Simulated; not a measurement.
# N2B2O4, HSE06: a self-consistent calculation at fixed positions

Program: an electronic-structure code (development build), plane waves with its own PAW datasets. The cell is a known structure type with other elements put in, at an estimated volume. It was generated, and needn't be a real material.

## Input

Lengths are in Å, energies in eV and positions fractional. Keys for the starting density, mixing and convergence are left out.

```yaml
crystal:
  lattice:
    - [0.0, 4.001239, 0.0]
    - [4.001239, 0.0, 0.0]
    - [2.000619, 2.000619, -3.104414]
  atoms:
    - { symbol: "N", position: [0.5, 0.5, 0.0] }
    - { symbol: "N", position: [0.25, 0.75, 0.5] }
    - { symbol: B, position: [0.0, 0.0, 0.0] }
    - { symbol: B, position: [0.75, 0.25, 0.5] }
    - { symbol: O, position: [0.375, 0.2824, 0.75] }
    - { symbol: O, position: [0.7176, 0.125, 0.25] }
    - { symbol: O, position: [0.875, 0.9676, 0.75] }
    - { symbol: O, position: [0.0324, 0.625, 0.25] }
kpoints:
  mp_grid: { grid: [3, 3, 4], shift: [0, 0, 0] }
magnetization:
  spin_polarized: false
scf:
  occupations: { method: fermi_dirac, width: 0.0476 }
hamiltonian:
  pseudopotentials: { kind: paw }
  xc: hse06
basis:
  ecutwfc: 420
```

## Result

The hybrid ran on the mesh above. Its free energy and density were then corrected to a 5×5×6 mesh, by adding the change that a PBE run showed between the two meshes.

- Free energy: -3333.0361 eV per cell, -416.6295 eV per atom (its zero depends on the PAW datasets)
- Valence electrons: 40
- k-points at the start of the run: 14
- Spin: not polarised

Electrons near each atom are the smooth valence density's integral over a sphere (radii in Å: N 1.02, B 1.15, O 0.95). The spheres may overlap, only waves up to 11 Å⁻¹ are summed, and the values aren't ionic charges.

| Atom | Electrons |
|---|---|
| N 1 | 4.37 |
| N 2 | 4.37 |
| B 3 | 5.89 |
| B 4 | 5.89 |
| O 5 | 6.05 |
| O 6 | 6.06 |
| O 7 | 6.06 |
| O 8 | 6.05 |

Long-wave Fourier components of the smooth valence density, as its integral over the cell times exp(-iG·r), in electrons:

| h k l | d, Å | Re | Im |
|---|---|---|---|
| 0 1 1 | 3.363 | 1.59 | 1.59 |
| 1 0 1 | 3.363 | 1.59 | -1.59 |
| 0 1 0 | 3.363 | 1.60 | -1.59 |
| 1 0 0 | 3.363 | 1.59 | 1.60 |
| 1 1 2 | 2.091 | 5.14 | -10.8 |
| 1 -1 1 | 2.091 | 5.15 | 10.8 |
| 1 -1 -1 | 2.091 | 5.15 | -10.8 |
| 1 1 0 | 2.091 | 5.16 | 10.8 |
| 0 2 1 | 2.001 | -3.26 | 0.00 |
| 2 0 1 | 2.001 | -3.26 | 0.00 |
| 0 1 2 | 1.838 | -3.10 | 3.10 |
| 1 0 2 | 1.838 | -3.10 | -3.10 |
| 0 1 -1 | 1.838 | -3.10 | -3.10 |
| 1 0 -1 | 1.838 | -3.10 | 3.10 |

This state isn't known to be the ground state.
